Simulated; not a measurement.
# I2Cl4Hg2Pd, HSE06: a self-consistent calculation at fixed positions

Program: an electronic-structure code (development build), plane waves with its own PAW datasets. The cell is a known structure type with other elements put in, at an estimated volume. It was generated, and needn't be a real material.

## Input

Lengths are in Å, energies in eV and positions fractional. Keys for the starting density, mixing and convergence are left out.

```yaml
crystal:
  lattice:
    - [-3.86061, 3.86061, 4.260817]
    - [3.86061, -3.86061, 4.260817]
    - [3.86061, 3.86061, -4.260817]
  atoms:
    - { symbol: I, position: [0.34743, 0.34743, 0.0] }
    - { symbol: I, position: [0.65257, 0.65257, 0.0] }
    - { symbol: Cl, position: [0.1997, 0.1997, 0.3994] }
    - { symbol: Cl, position: [0.1997, 0.8003, 0.0] }
    - { symbol: Cl, position: [0.8003, 0.8003, 0.6006] }
    - { symbol: Cl, position: [0.8003, 0.1997, 0.0] }
    - { symbol: Hg, position: [0.75, 0.25, 0.5] }
    - { symbol: Hg, position: [0.25, 0.75, 0.5] }
    - { symbol: Pd, position: [0.0, 0.0, 0.0] }
kpoints:
  mp_grid: { grid: [2, 2, 2], shift: [0, 0, 0] }
magnetization:
  spin_polarized: false
scf:
  occupations: { method: fermi_dirac }
hamiltonian:
  pseudopotentials: { kind: paw }
  xc: hse06
basis:
  ecutwfc: 420
```

## Result

The hybrid ran on the mesh above. Its free energy and density were then corrected to a 3×3×4 mesh, by adding the change that a PBE run showed between the two meshes.

- Free energy: -53964.8724 eV per cell, -5996.0969 eV per atom (its zero depends on the PAW datasets)
- Valence electrons: 120
- k-points at the start of the run: 4
- Spin: not polarised

Electrons near each atom are the smooth valence density's integral over a sphere (radii in Å: I 1.40, Cl 1.28, Hg 1.40, Pd 1.40). The spheres may overlap, only waves up to 11 Å⁻¹ are summed, and the values aren't ionic charges.

| Atom | Electrons |
|---|---|
| I 1 | 15.06 |
| I 2 | 15.06 |
| Cl 3 | 6.30 |
| Cl 4 | 6.30 |
| Cl 5 | 6.30 |
| Cl 6 | 6.30 |
| Hg 7 | 18.29 |
| Hg 8 | 18.29 |
| Pd 9 | 17.92 |

Long-wave Fourier components of the smooth valence density, as its integral over the cell times exp(-iG·r), in electrons:

| h k l | d, Å | Re | Im |
|---|---|---|---|
| 0 1 0 | 5.722 | 6.41 | 0.00 |
| 0 1 -1 | 5.722 | 6.41 | 0.00 |
| 1 0 0 | 5.722 | 6.41 | 0.00 |
| 1 0 -1 | 5.722 | 6.41 | 0.00 |
| 0 0 1 | 5.460 | 11.9 | 0.00 |
| 1 -1 0 | 5.460 | 11.9 | 0.00 |
| 1 1 -1 | 4.261 | -5.68 | 0.00 |
| 1 -1 1 | 3.861 | 52.1 | 0.00 |
| 1 -1 -1 | 3.861 | 52.1 | 0.00 |
| 0 2 -1 | 3.359 | 33.7 | 0.00 |
| 1 1 0 | 3.359 | 33.7 | 0.00 |
| 1 1 -2 | 3.359 | 33.7 | 0.00 |
| 2 0 -1 | 3.359 | 33.7 | 0.00 |
| 0 1 1 | 3.200 | -3.92 | 0.00 |

This state isn't known to be the ground state.
